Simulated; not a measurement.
# Sb2Nd2Os2, a composed functional: a self-consistent calculation at fixed positions

Program: an electronic-structure code (development build), plane waves with its own PAW datasets. The cell is a known structure type with other elements put in, then strained and with its atoms displaced. It was generated, and needn't be a real material.

## Input

Lengths are in Å, energies in eV and positions fractional. Keys for the starting density, mixing and convergence are left out.

```yaml
crystal:
  lattice:
    - [4.376721, -0.081386, 0.013217]
    - [-0.081386, 4.42275, -0.050137]
    - [0.021662, -0.08217, 7.41527]
  atoms:
    - { symbol: Sb, position: [0.020944, 0.518561, 0.816747] }
    - { symbol: Sb, position: [0.507315, 0.990857, 0.192029] }
    - { symbol: Nd, position: [0.005853, 0.511393, 0.303412] }
    - { symbol: Nd, position: [0.499462, 0.989797, 0.695737] }
    - { symbol: Os, position: [0.995409, 0.004346, 0.995032] }
    - { symbol: Os, position: [0.502237, 0.511705, 0.988699] }
kpoints:
  mp_grid: { grid: [4, 4, 3], shift: [0.5, 0.5, 0.0] }
magnetization:
  spin_polarized: false
scf:
  occupations: { method: fermi_dirac, width: 0.0487 }
  lower_state_search: standard
hamiltonian:
  pseudopotentials: { kind: paw }
  xc: { exchange: r2scan, correlation: pbe }
basis:
  ecutwfc: 500
```

## Result

- Free energy: -50473.3809 eV per cell, -8412.2302 eV per atom (its zero depends on the PAW datasets)
- Energy extrapolated to zero smearing: -50473.2583 eV per cell
- Valence electrons: 90
- k-points at the start of the run: 24
- Spin: not polarised

Electrons near each atom are the smooth valence density's integral over a sphere (radii in Å: Sb 1.40, Nd 1.40, Os 1.40). The spheres may overlap, only waves up to 11 Å⁻¹ are summed, and the values aren't ionic charges.

| Atom | Electrons |
|---|---|
| Sb 1 | 13.61 |
| Sb 2 | 13.45 |
| Nd 3 | 11.55 |
| Nd 4 | 11.57 |
| Os 5 | 15.07 |
| Os 6 | 15.09 |

Long-wave Fourier components of the smooth valence density, as its integral over the cell times exp(-iG·r), in electrons:

| h k l | d, Å | Re | Im |
|---|---|---|---|
| 0 0 1 | 7.414 | 31.4 | 1.19 |
| 0 1 0 | 4.420 | 0.11 | 3.86 |
| 1 0 0 | 4.374 | -0.11 | -0.85 |
| 0 1 -1 | 3.834 | 0.05 | 4.85 |
| 1 0 1 | 3.776 | 1.99 | 3.28 |
| 0 1 1 | 3.760 | -1.05 | -3.16 |
| 1 0 -1 | 3.759 | -0.87 | -2.85 |
| 0 0 2 | 3.707 | -6.04 | 3.01 |
| 1 -1 0 | 3.168 | -13.1 | 2.42 |
| 1 1 0 | 3.053 | -12.4 | 1.60 |
| 1 -1 1 | 2.934 | 15.6 | 2.45 |
| 1 -1 -1 | 2.893 | 15.1 | 0.30 |
| 0 1 -2 | 2.872 | -0.05 | 18.9 |
| 1 0 2 | 2.836 | 1.89 | 19.6 |

This state isn't known to be the ground state.
